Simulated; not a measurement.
# Sb4Ru4, r2SCAN: a self-consistent calculation at fixed positions

Program: an electronic-structure code (development build), plane waves with its own PAW datasets. The cell is a known structure type with other elements put in, at an estimated volume. It was generated, and needn't be a real material.

## Input

Lengths are in Å, energies in eV and positions fractional. Keys for the starting density, mixing and convergence are left out.

```yaml
crystal:
  lattice:
    - [6.09495, 0.0, 0.0]
    - [0.0, 3.910834, 0.0]
    - [0.0, 0.0, 6.780568]
  atoms:
    - { symbol: Sb, position: [0.2745, 0.25, 0.9184] }
    - { symbol: Sb, position: [0.2255, 0.75, 0.4184] }
    - { symbol: Sb, position: [0.7745, 0.25, 0.5816] }
    - { symbol: Sb, position: [0.7255, 0.75, 0.0816] }
    - { symbol: Ru, position: [0.9953, 0.25, 0.2229] }
    - { symbol: Ru, position: [0.5047, 0.75, 0.7229] }
    - { symbol: Ru, position: [0.4953, 0.25, 0.2771] }
    - { symbol: Ru, position: [0.0047, 0.75, 0.7771] }
kpoints:
  mp_grid: { grid: [3, 5, 3], shift: [0.0, 0.0, 0.0] }
magnetization:
  spin_polarized: false
scf:
  occupations: { method: gaussian, width: 0.0119 }
  lower_state_search: "off"
hamiltonian:
  pseudopotentials: { kind: paw }
  xc: r2scan
basis:
  ecutwfc: 500
```

## Result

- Free energy: -49559.8261 eV per cell, -6194.9783 eV per atom (its zero depends on the PAW datasets)
- Energy extrapolated to zero smearing: -49559.8256 eV per cell
- Valence electrons: 124
- k-points at the start of the run: 12
- Spin: not polarised

Electrons near each atom are the smooth valence density's integral over a sphere (radii in Å: Sb 1.40, Ru 1.40). The spheres may overlap, only waves up to 11 Å⁻¹ are summed, and the values aren't ionic charges.

| Atom | Electrons |
|---|---|
| Sb 1 | 13.20 |
| Sb 2 | 13.20 |
| Sb 3 | 13.20 |
| Sb 4 | 13.20 |
| Ru 5 | 15.17 |
| Ru 6 | 15.17 |
| Ru 7 | 15.17 |
| Ru 8 | 15.17 |

Long-wave Fourier components of the smooth valence density, as its integral over the cell times exp(-iG·r), in electrons:

| h k l | d, Å | Re | Im |
|---|---|---|---|
| 1 0 1 | 4.533 | 2.42 | 0.00 |
| 1 0 -1 | 4.533 | 2.42 | 0.00 |
| 0 0 2 | 3.390 | -20.2 | 0.00 |
| 0 1 1 | 3.388 | -23.2 | 0.00 |
| 0 1 -1 | 3.388 | 23.2 | 0.00 |
| 2 0 0 | 3.047 | 5.21 | 0.00 |
| 1 0 2 | 2.963 | 29.8 | 0.00 |
| 1 0 -2 | 2.963 | -29.8 | 0.00 |
| 1 1 1 | 2.961 | -29.9 | 0.00 |
| 1 1 -1 | 2.961 | -29.9 | 0.00 |
| 1 -1 1 | 2.961 | 29.9 | 0.00 |
| 1 -1 -1 | 2.961 | 29.9 | 0.00 |
| 2 0 1 | 2.780 | -2.84 | 0.00 |
| 2 0 -1 | 2.780 | 2.84 | 0.00 |

This state isn't known to be the ground state.
